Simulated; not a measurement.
# S2CrTl, revPBE0: a self-consistent calculation at fixed positions

Program: an electronic-structure code (development build), plane waves with its own PAW datasets. The cell is a known structure type with other elements put in, then strained and with its atoms displaced. It was generated, and needn't be a real material.

## Input

Lengths are in Å, energies in eV and positions fractional. Keys for the starting density, mixing and convergence are left out.

```yaml
crystal:
  lattice:
    - [1.899583, 3.170184, 0.061828]
    - [-1.84754, 3.140137, -0.016625]
    - [-1.723574, 1.083702, 6.73876]
  atoms:
    - { symbol: S, position: [0.227204, 0.504265, 0.761634] }
    - { symbol: Cr, position: [0.886548, 0.27405, 0.583167], spin: 3.0 }
    - { symbol: S, position: [0.101153, 0.738526, 0.388199] }
    - { symbol: Tl, position: [0.988786, 0.022874, 0.00284] }
kpoints:
  mp_grid: { grid: [6, 6, 3], shift: [0, 0, 0] }
magnetization:
  spin_polarized: true
scf:
  occupations: { method: gaussian, width: 0.0358 }
hamiltonian:
  pseudopotentials: { kind: paw }
  xc: revpbe0
basis:
  ecutwfc: 420
```

## Result

- Free energy: -16641.4246 eV per cell, -4160.3561 eV per atom (its zero depends on the PAW datasets)
- Energy extrapolated to zero smearing: -16641.4245 eV per cell
- Valence electrons: 39
- k-points at the start of the run: 56
- Spin: collinear
- Total spin moment of the cell: about 3.4 μB

Electrons near each atom are the smooth valence density's integral over a sphere (radii in Å: S 1.32, Cr 1.40, Tl 1.40). The spheres may overlap, only waves up to 11 Å⁻¹ are summed, and the values aren't ionic charges. The spin moments are the program's own, from other spheres that don't overlap.

| Atom | Electrons | Spin moment, μB |
|---|---|---|
| S 1 | 5.59 | -0.08 |
| Cr 2 | 13.35 | 3.21 |
| S 3 | 5.43 | -0.16 |
| Tl 4 | 11.39 | -0.03 |

Long-wave Fourier components of the smooth valence density, as its integral over the cell times exp(-iG·r), in electrons:

| h k l | d, Å | Re | Im |
|---|---|---|---|
| 0 0 1 | 6.766 | -3.39 | 7.88 |
| 0 0 2 | 3.383 | 10.2 | -5.31 |
| 1 0 0 | 3.224 | 17.7 | 2.25 |
| 0 1 1 | 3.145 | 14.9 | 1.50 |
| 1 1 0 | 3.111 | 13.4 | -3.50 |
| 0 1 0 | 3.075 | 2.67 | -7.67 |
| 1 0 -1 | 3.051 | 0.64 | -6.30 |
| 1 1 1 | 3.024 | 4.34 | 6.08 |
| 1 0 1 | 2.787 | -2.35 | -1.30 |
| 0 1 2 | 2.671 | -2.09 | -4.45 |
| 1 1 -1 | 2.663 | -1.53 | 3.56 |
| 0 1 -1 | 2.548 | 1.40 | 7.42 |
| 1 1 2 | 2.507 | 0.26 | -8.48 |
| 1 0 -2 | 2.482 | 2.69 | 8.77 |

This state isn't known to be the ground state. A hybrid can settle in a wrong state on a partly filled d or f shell, so these values are doubtful.
